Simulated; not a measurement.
# Hg5Tb, PBE: a self-consistent calculation at fixed positions

Program: an electronic-structure code (development build), plane waves with its own PAW datasets. The cell is a known structure type with other elements put in, then strained and with its atoms displaced. It was generated, and needn't be a real material.

## Input

Lengths are in Å, energies in eV and positions fractional. Keys for the starting density, mixing and convergence are left out.

```yaml
crystal:
  lattice:
    - [5.960357, -0.048348, -0.029363]
    - [-3.022049, 5.285677, -0.006162]
    - [-0.023635, -0.019373, 4.744265]
  atoms:
    - { symbol: Hg, position: [0.330993, 0.698219, 0.954231] }
    - { symbol: Hg, position: [0.672675, 0.316739, 0.095528] }
    - { symbol: Hg, position: [0.470765, 0.952305, 0.433271] }
    - { symbol: Hg, position: [0.53093, 0.498234, 0.541865] }
    - { symbol: Hg, position: [0.005947, 0.494233, 0.436268] }
    - { symbol: Tb, position: [0.966752, 0.001707, 0.939403] }
kpoints:
  mp_grid: { grid: [4, 4, 4], shift: [0.0, 0.5, 0.5] }
magnetization:
  spin_polarized: false
scf:
  occupations: { method: fermi_dirac }
  lower_state_search: "off"
hamiltonian:
  pseudopotentials: { kind: paw }
  xc: pbe
basis:
  ecutwfc: 420
```

## Result

- Free energy: -79004.2038 eV per cell, -13167.3673 eV per atom (its zero depends on the PAW datasets)
- Energy extrapolated to zero smearing: -79003.7369 eV per cell
- Valence electrons: 119
- k-points at the start of the run: 32
- Spin: not polarised

Electrons near each atom are the smooth valence density's integral over a sphere (radii in Å: Hg 1.40, Tb 1.40). The spheres may overlap, only waves up to 11 Å⁻¹ are summed, and the values aren't ionic charges.

| Atom | Electrons |
|---|---|
| Hg 1 | 18.72 |
| Hg 2 | 18.95 |
| Hg 3 | 18.81 |
| Hg 4 | 18.64 |
| Hg 5 | 18.86 |
| Tb 6 | 16.75 |

Long-wave Fourier components of the smooth valence density, as its integral over the cell times exp(-iG·r), in electrons:

| h k l | d, Å | Re | Im |
|---|---|---|---|
| 0 1 0 | 5.261 | -14.4 | 4.59 |
| 1 -1 0 | 5.222 | -23.7 | 2.40 |
| 1 0 0 | 5.150 | -17.1 | 2.98 |
| 0 0 1 | 4.744 | -2.64 | -7.73 |
| 0 1 -1 | 3.538 | 26.7 | -4.26 |
| 1 -1 -1 | 3.520 | 16.3 | -17.8 |
| 1 0 -1 | 3.511 | 5.24 | -1.82 |
| 0 1 1 | 3.509 | 7.77 | 2.02 |
| 1 -1 1 | 3.503 | -0.54 | 25.4 |
| 1 0 1 | 3.467 | 20.1 | 4.19 |
| 1 -2 0 | 3.044 | 23.9 | 11.1 |
| 1 1 0 | 3.002 | 24.8 | -7.24 |
| 2 -1 0 | 2.980 | 23.3 | 12.5 |
| 0 2 0 | 2.630 | 25.5 | 8.57 |

This state isn't known to be the ground state.
